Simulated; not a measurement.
# Cs8Nb4, PBE: a self-consistent calculation at fixed positions

Program: an electronic-structure code (development build), plane waves with its own PAW datasets. The cell is a known structure type with other elements put in, then strained and with its atoms displaced. It was generated, and needn't be a real material.

## Input

Lengths are in Å, energies in eV and positions fractional. Keys for the starting density, mixing and convergence are left out.

```yaml
crystal:
  lattice:
    - [6.447715, 0.010044, 0.037001]
    - [0.017763, 11.566174, 0.049832]
    - [0.048003, 0.036555, 8.374798]
  atoms:
    - { symbol: Cs, position: [0.242567, 0.42154, 0.674884] }
    - { symbol: Cs, position: [0.24538, 0.077909, 0.168347] }
    - { symbol: Cs, position: [0.750006, 0.581439, 0.343586] }
    - { symbol: Cs, position: [0.748274, 0.918299, 0.829938] }
    - { symbol: Nb, position: [0.247297, 0.415163, 0.230028], spin: 1.0 }
    - { symbol: Nb, position: [0.251709, 0.081716, 0.731219], spin: -1.0 }
    - { symbol: Nb, position: [0.747409, 0.583942, 0.776791], spin: -1.0 }
    - { symbol: Nb, position: [0.752866, 0.912275, 0.277773], spin: 1.0 }
    - { symbol: Cs, position: [0.2534, 0.705421, 0.000724] }
    - { symbol: Cs, position: [0.254616, 0.794002, 0.493597] }
    - { symbol: Cs, position: [0.745319, 0.288744, 0.003849] }
    - { symbol: Cs, position: [0.744462, 0.20733, 0.508955] }
kpoints:
  mp_grid: { grid: [3, 2, 2], shift: [0.0, 0.0, 0.0] }
magnetization:
  spin_polarized: true
scf:
  occupations: { method: fermi_dirac }
hamiltonian:
  pseudopotentials: { kind: paw }
  xc: pbe
basis:
  ecutwfc: 420
```

## Result

- Free energy: -63556.5772 eV per cell, -5296.3814 eV per atom (its zero depends on the PAW datasets)
- Energy extrapolated to zero smearing: -63556.4207 eV per cell
- Valence electrons: 124
- k-points at the start of the run: 8
- Spin: collinear
- Total spin moment of the cell: about -0.1 μB

Electrons near each atom are the smooth valence density's integral over a sphere (radii in Å: Cs 1.40, Nb 1.40). The spheres may overlap, only waves up to 11 Å⁻¹ are summed, and the values aren't ionic charges. The spin moments are the program's own, from other spheres that don't overlap.

| Atom | Electrons | Spin moment, μB |
|---|---|---|
| Cs 1 | 6.68 | -0.04 |
| Cs 2 | 6.68 | 0.03 |
| Cs 3 | 6.69 | 0.03 |
| Cs 4 | 6.68 | -0.05 |
| Nb 5 | 11.14 | 3.58 |
| Nb 6 | 11.14 | -3.54 |
| Nb 7 | 11.14 | -3.51 |
| Nb 8 | 11.14 | 3.60 |
| Cs 9 | 6.68 | 0.00 |
| Cs 10 | 6.68 | 0.02 |
| Cs 11 | 6.68 | 0.01 |
| Cs 12 | 6.68 | -0.01 |

Long-wave Fourier components of the smooth valence density, as its integral over the cell times exp(-iG·r), in electrons:

| h k l | d, Å | Re | Im |
|---|---|---|---|
| 0 1 0 | 11.566 | 0.14 | 0.56 |
| 0 0 1 | 8.374 | -0.25 | 0.41 |
| 0 1 1 | 6.811 | -0.50 | -0.59 |
| 0 1 -1 | 6.755 | -1.45 | -0.50 |
| 1 0 0 | 6.447 | -0.25 | 0.01 |
| 0 2 0 | 5.783 | 12.8 | 0.18 |
| 1 1 0 | 5.639 | -9.76 | -0.28 |
| 1 -1 0 | 5.624 | 9.50 | 0.10 |
| 1 0 1 | 5.137 | -0.62 | -1.38 |
| 1 0 -1 | 5.081 | 0.57 | -0.19 |
| 0 2 1 | 4.778 | 18.0 | 0.18 |
| 0 2 -1 | 4.739 | -18.3 | -1.72 |
| 1 1 1 | 4.708 | 17.1 | -0.45 |
| 1 -1 1 | 4.681 | 16.6 | -0.58 |

This state isn't known to be the ground state.
